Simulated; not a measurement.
# AmSb, PBE: a self-consistent calculation at fixed positions

Program: an electronic-structure code (development build), plane waves with its own PAW datasets. The cell matches entry 1008975 of the Crystallography Open Database, at 1.024 times its volume per atom.

## Input

Lengths are in Å, energies in eV and positions fractional. Keys for the starting density, mixing and convergence are left out.

```yaml
crystal:
  lattice:
    - [0.0, 3.14424, 3.14424]
    - [3.14424, 0.0, 3.14424]
    - [3.14424, 3.14424, 0.0]
  atoms:
    - { symbol: Am, position: [0.0, 0.0, 0.0] }
    - { symbol: Sb, position: [0.5, 0.5, 0.5] }
kpoints:
  mp_grid: { grid: [5, 5, 5], shift: [0.0, 0.0, 0.0] }
magnetization:
  spin_polarized: false
scf:
  occupations: { method: fermi_dirac }
  lower_state_search: "off"
hamiltonian:
  pseudopotentials: { kind: paw }
  xc: pbe
basis:
  ecutwfc: 420
```

## Result

- Free energy: -22097.1565 eV per cell, -11048.5783 eV per atom (its zero depends on the PAW datasets)
- Energy extrapolated to zero smearing: -22096.7897 eV per cell
- Valence electrons: 32
- k-points at the start of the run: 10
- Spin: not polarised

Electrons near each atom are the smooth valence density's integral over a sphere (radii in Å: Am 1.40, Sb 1.40). The spheres may overlap, only waves up to 11 Å⁻¹ are summed, and the values aren't ionic charges.

| Atom | Electrons |
|---|---|
| Am 1 | 14.30 |
| Sb 2 | 13.26 |

Long-wave Fourier components of the smooth valence density, as the integral over the cell of the density times exp(-iG·r), in electrons:

| h k l | d, Å | Re | Im |
|---|---|---|---|
| 0 1 0 | 3.631 | 0.03 | 0.00 |
| 1 0 0 | 3.631 | 0.03 | 0.00 |
| 0 0 1 | 3.631 | 0.03 | 0.00 |
| 1 1 1 | 3.631 | 0.03 | 0.00 |
| 0 1 1 | 3.144 | 18.2 | 0.00 |
| 1 0 1 | 3.144 | 18.2 | 0.00 |
| 1 1 0 | 3.144 | 18.2 | 0.00 |
| 0 1 -1 | 2.223 | 12.3 | 0.00 |
| 1 0 -1 | 2.223 | 12.3 | 0.00 |
| 1 -1 0 | 2.223 | 12.3 | 0.00 |
| 1 1 2 | 2.223 | 12.3 | 0.00 |
| 1 2 1 | 2.223 | 12.3 | 0.00 |
| 2 1 1 | 2.223 | 12.3 | 0.00 |
| 0 1 2 | 1.896 | -1.26 | 0.00 |

This state isn't known to be the ground state.
